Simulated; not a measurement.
# P2Cl2Ba4, a composed functional: a self-consistent calculation at fixed positions

Program: an electronic-structure code (development build), plane waves with its own PAW datasets. The cell is disordered. It was generated, and needn't be a real material.

## Input

Lengths are in Å, energies in eV and positions fractional. Keys for the starting density, mixing and convergence are left out.

```yaml
crystal:
  lattice:
    - [7.060534, -0.79046, 0.652551]
    - [0.273475, 7.063801, -0.204946]
    - [-0.258871, -0.416077, 6.024925]
  atoms:
    - { symbol: P, position: [0.974358, 0.745882, 0.830535] }
    - { symbol: P, position: [0.109273, 0.544721, 0.107097] }
    - { symbol: Cl, position: [0.744563, 0.79021, 0.289379] }
    - { symbol: Cl, position: [0.8958, 0.517582, 0.464714] }
    - { symbol: Ba, position: [0.358663, 0.961741, 0.085577] }
    - { symbol: Ba, position: [0.069704, 0.142649, 0.621546] }
    - { symbol: Ba, position: [0.362804, 0.618723, 0.542711] }
    - { symbol: Ba, position: [0.671299, 0.410085, 0.960282] }
kpoints:
  mp_grid: { grid: [3, 3, 3], shift: [0.0, 0.0, 0.5] }
magnetization:
  spin_polarized: false
scf:
  occupations: { method: fermi_dirac }
  lower_state_search: "off"
hamiltonian:
  pseudopotentials: { kind: paw }
  xc: { exchange: { b88: 0.1, slater: 0.9 }, correlation: pbe }
total_charge: -2
basis:
  ecutwfc: 420
```

## Result

- Free energy: -26450.3294 eV per cell, -3306.2912 eV per atom (its zero depends on the PAW datasets)
- Energy extrapolated to zero smearing: -26450.2108 eV per cell
- Valence electrons: 66
- k-points at the start of the run: 14
- Spin: not polarised

Electrons near each atom are the smooth valence density's integral over a sphere (radii in Å: P 1.39, Cl 1.28, Ba 1.40). The spheres may overlap, only waves up to 11 Å⁻¹ are summed, and the values aren't ionic charges.

| Atom | Electrons |
|---|---|
| P 1 | 4.25 |
| P 2 | 4.19 |
| Cl 3 | 6.18 |
| Cl 4 | 6.21 |
| Ba 5 | 7.41 |
| Ba 6 | 7.40 |
| Ba 7 | 7.42 |
| Ba 8 | 7.40 |

Long-wave Fourier components of the smooth valence density, as its integral over the cell times exp(-iG·r), in electrons:

| h k l | d, Å | Re | Im |
|---|---|---|---|
| 1 0 0 | 7.106 | 5.42 | -0.66 |
| 0 1 0 | 7.020 | -8.59 | 9.00 |
| 0 0 1 | 6.008 | -1.16 | -0.97 |
| 1 -1 0 | 5.178 | -1.54 | -5.49 |
| 1 1 0 | 4.828 | -2.11 | -9.27 |
| 0 1 -1 | 4.796 | -2.68 | -0.87 |
| 1 0 1 | 4.704 | -3.10 | 6.16 |
| 1 0 -1 | 4.480 | -9.52 | -2.91 |
| 0 1 1 | 4.363 | 9.79 | -2.64 |
| 1 -1 1 | 4.146 | -6.16 | -8.65 |
| 1 1 -1 | 3.824 | -0.53 | -8.09 |
| 1 -1 -1 | 3.731 | -6.42 | -13.6 |
| 1 1 1 | 3.706 | 1.39 | 11.3 |
| 2 0 0 | 3.553 | -1.75 | 4.03 |

This state isn't known to be the ground state.
